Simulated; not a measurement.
# HgO2Rb2, a composed functional: a self-consistent calculation at fixed positions

Program: an electronic-structure code (development build), plane waves with its own PAW datasets. The cell is strained, with displaced atoms. It was generated, and needn't be a real material.

## Input

Lengths are in Å, energies in eV and positions fractional. Keys for the starting density, mixing and convergence are left out.

```yaml
crystal:
  lattice:
    - [0.009881, 4.009939, 0.034488]
    - [4.045028, 0.009881, -0.024907]
    - [2.070297, 1.950588, -7.057305]
  atoms:
    - { symbol: Hg, position: [0.056605, 0.01248, 0.98586] }
    - { symbol: O, position: [0.197383, 0.095134, 0.721206] }
    - { symbol: O, position: [0.771321, 0.85873, 0.270673] }
    - { symbol: Rb, position: [0.306019, 0.314627, 0.363422] }
    - { symbol: Rb, position: [0.697568, 0.639886, 0.674885] }
kpoints:
  mp_grid: { grid: [5, 5, 3], shift: [0.0, 0.5, 0.5] }
magnetization:
  spin_polarized: false
scf:
  occupations: { method: fermi_dirac, width: 0.0757 }
  lower_state_search: "off"
hamiltonian:
  pseudopotentials: { kind: paw }
  xc: { exchange: { rpbe: 0.2, rpw86: 0.8 }, correlation: lyp }
basis:
  ecutwfc: 420
```

## Result

- Free energy: -21608.0658 eV per cell, -4321.6132 eV per atom (its zero depends on the PAW datasets)
- Energy extrapolated to zero smearing: -21608.0658 eV per cell
- Valence electrons: 50
- k-points at the start of the run: 38
- Spin: not polarised

Electrons near each atom are the smooth valence density's integral over a sphere (radii in Å: Hg 1.40, O 0.95, Rb 1.40). The spheres may overlap, only waves up to 11 Å⁻¹ are summed, and the values aren't ionic charges.

| Atom | Electrons |
|---|---|
| Hg 1 | 18.85 |
| O 2 | 5.69 |
| O 3 | 5.54 |
| Rb 4 | 7.52 |
| Rb 5 | 7.50 |

Long-wave Fourier components of the smooth valence density, as the integral over the cell of the density times exp(-iG·r), in electrons:

| h k l | d, Å | Re | Im |
|---|---|---|---|
| 0 0 1 | 7.061 | 7.78 | 2.49 |
| 0 1 1 | 3.901 | 16.0 | 1.03 |
| 0 1 0 | 3.876 | 16.7 | -0.89 |
| 1 0 0 | 3.874 | 12.6 | -4.87 |
| 1 0 1 | 3.840 | 17.3 | -1.85 |
| 0 0 2 | 3.530 | 0.40 | 2.87 |
| 0 1 2 | 3.087 | 12.9 | -1.24 |
| 1 0 -1 | 3.078 | 10.5 | -5.23 |
| 0 1 -1 | 3.049 | 13.5 | -0.73 |
| 1 0 2 | 3.027 | 15.8 | -5.01 |
| 1 1 1 | 2.855 | 26.8 | -1.78 |
| 1 -1 0 | 2.840 | 26.0 | -4.75 |
| 1 -1 -1 | 2.654 | -0.34 | -3.42 |
| 1 1 0 | 2.650 | 1.70 | -6.24 |

This state isn't known to be the ground state.
